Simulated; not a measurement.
# Au6S6, r2SCAN: a self-consistent calculation at fixed positions

Program: an electronic-structure code (development build), plane waves with its own PAW datasets. The cell is a slab in vacuum. It was generated, and needn't be a real material.

## Input

Lengths are in Å, energies in eV and positions fractional. Keys for the starting density, mixing and convergence are left out.

```yaml
crystal:
  lattice:
    - [4.1083, 0.0, 0.0]
    - [-0.156504, -17.671696, 0.0]
    - [0.0, 0.0, 19.51591158]
  atoms:
    - { symbol: Au, position: [0.088989, 0.099826, 0.49976037] }
    - { symbol: Au, position: [0.573243, 0.607735, 0.44062786] }
    - { symbol: Au, position: [0.103599, 0.393551, 0.49943278] }
    - { symbol: Au, position: [0.588351, 0.888656, 0.43640359] }
    - { symbol: Au, position: [0.084339, 0.752175, 0.50082997] }
    - { symbol: Au, position: [0.563803, 0.250195, 0.43554204] }
    - { symbol: S, position: [0.573742, 0.061508, 0.56445796] }
    - { symbol: S, position: [0.59187, 0.559581, 0.56326093] }
    - { symbol: S, position: [0.603936, 0.433238, 0.56258602] }
    - { symbol: S, position: [0.600869, 0.935695, 0.55507795] }
    - { symbol: S, position: [0.072199, 0.252486, 0.49706015] }
    - { symbol: S, position: [0.569305, 0.745303, 0.43959717] }
kpoints:
  mp_grid: { grid: [5, 1, 1], shift: [0.5, 0.5, 0.0] }
magnetization:
  spin_polarized: false
scf:
  occupations: { method: fermi_dirac }
  lower_state_search: "off"
hamiltonian:
  pseudopotentials: { kind: paw }
  xc: r2scan
efield:
  axis: 3
  dipole_correction: true
basis:
  ecutwfc: 500
```

## Result

- Free energy: -84408.0622 eV per cell, -7034.0052 eV per atom (its zero depends on the PAW datasets)
- Energy extrapolated to zero smearing: -84407.9670 eV per cell
- Valence electrons: 150
- k-points at the start of the run: 3
- Spin: not polarised

Electrons near each atom are the smooth valence density's integral over a sphere (radii in Å: Au 1.40, S 1.32). The spheres may overlap, only waves up to 11 Å⁻¹ are summed, and the values aren't ionic charges.

| Atom | Electrons |
|---|---|
| Au 1 | 17.70 |
| Au 2 | 17.71 |
| Au 3 | 17.75 |
| Au 4 | 17.70 |
| Au 5 | 17.79 |
| Au 6 | 17.80 |
| S 7 | 5.18 |
| S 8 | 5.08 |
| S 9 | 5.19 |
| S 10 | 5.11 |
| S 11 | 5.34 |
| S 12 | 5.41 |

Long-wave Fourier components of the smooth valence density, as its integral over the cell times exp(-iG·r), in electrons:

| h k l | d, Å | Re | Im |
|---|---|---|---|
| 0 0 1 | 19.516 | -141 | -14.9 |
| 0 1 0 | 17.672 | 0.17 | 1.06 |
| 0 1 1 | 13.099 | 3.48 | -0.80 |
| 0 1 -1 | 13.099 | -3.76 | -0.11 |
| 0 0 2 | 9.758 | 118 | 26.8 |
| 0 2 0 | 8.836 | -14.7 | 1.41 |
| 0 1 2 | 8.542 | -6.34 | -0.72 |
| 0 1 -2 | 8.542 | 6.46 | -1.64 |
| 0 2 1 | 8.049 | 14.8 | 10.8 |
| 0 2 -1 | 8.049 | 13.9 | -13.3 |
| 0 2 2 | 6.550 | -14.0 | -20.1 |
| 0 2 -2 | 6.550 | -12.7 | 22.0 |
| 0 0 3 | 6.505 | -85.6 | -33.6 |
| 0 1 3 | 6.105 | 7.84 | 3.16 |

This state isn't known to be the ground state.
